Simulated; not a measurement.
# KBi2O6, Hartree-Fock: a self-consistent calculation at fixed positions

Program: an electronic-structure code (development build), plane waves with its own PAW datasets. The cell is a known structure type with other elements put in, at an estimated volume. It was generated, and needn't be a real material.

## Input

Lengths are in Å, energies in eV and positions fractional. Keys for the starting density, mixing and convergence are left out.

```yaml
crystal:
  lattice:
    - [2.797274, 4.84502, 0.0]
    - [-2.797274, 4.84502, 0.0]
    - [0.0, 0.0, 5.391994]
  atoms:
    - { symbol: K, position: [0.0, 0.0, 0.0] }
    - { symbol: Bi, position: [0.33333, 0.33334, 0.5] }
    - { symbol: Bi, position: [0.66667, 0.66666, 0.5] }
    - { symbol: O, position: [0.6278, 0.3722, 0.2764] }
    - { symbol: O, position: [0.0, 0.6278, 0.2764] }
    - { symbol: O, position: [0.3722, 0.0, 0.2764] }
    - { symbol: O, position: [0.0, 0.3722, 0.7236] }
    - { symbol: O, position: [0.3722, 0.6278, 0.7236] }
    - { symbol: O, position: [0.6278, 0.0, 0.7236] }
kpoints:
  mp_grid: { grid: [2, 2, 2], shift: [0, 0, 0] }
magnetization:
  spin_polarized: false
scf:
  occupations: { method: fermi_dirac, width: 0.0512 }
hamiltonian:
  pseudopotentials: { kind: paw }
  xc: hf
basis:
  ecutwfc: 420
```

## Result

The hybrid ran on the mesh above. Its free energy and density were then corrected to a 4×4×4 mesh, by adding the change that a PBE run showed between the two meshes.

- Free energy: -29382.8779 eV per cell, -3264.7642 eV per atom (its zero depends on the PAW datasets)
- Valence electrons: 75
- k-points at the start of the run: 4
- Spin: not polarised

Electrons near each atom are the smooth valence density's integral over a sphere (radii in Å: K 1.40, Bi 1.40, O 0.95). The spheres may overlap, only waves up to 11 Å⁻¹ are summed, and the values aren't ionic charges.

| Atom | Electrons |
|---|---|
| K 1 | 7.90 |
| Bi 2 | 12.81 |
| Bi 3 | 12.81 |
| O 4 | 5.67 |
| O 5 | 5.67 |
| O 6 | 5.67 |
| O 7 | 5.67 |
| O 8 | 5.67 |
| O 9 | 5.67 |

Long-wave Fourier components of the smooth valence density, as its integral over the cell times exp(-iG·r), in electrons:

| h k l | d, Å | Re | Im |
|---|---|---|---|
| 0 0 1 | 5.392 | -21.2 | 0.00 |
| 0 1 0 | 4.845 | -8.24 | 0.00 |
| 1 0 0 | 4.845 | -8.24 | 0.00 |
| 1 1 0 | 4.845 | -8.24 | 0.00 |
| 0 1 1 | 3.604 | 15.5 | 0.00 |
| 0 1 -1 | 3.604 | 15.5 | 0.00 |
| 1 0 1 | 3.604 | 15.5 | 0.00 |
| 1 0 -1 | 3.604 | 15.5 | 0.00 |
| 1 1 1 | 3.604 | 15.5 | 0.00 |
| 1 1 -1 | 3.604 | 15.5 | 0.00 |
| 1 2 0 | 2.797 | 6.75 | 0.00 |
| 1 -1 0 | 2.797 | 6.75 | 0.00 |
| 2 1 0 | 2.797 | 6.75 | 0.00 |
| 0 0 2 | 2.696 | -5.21 | 0.00 |

This state isn't known to be the ground state.
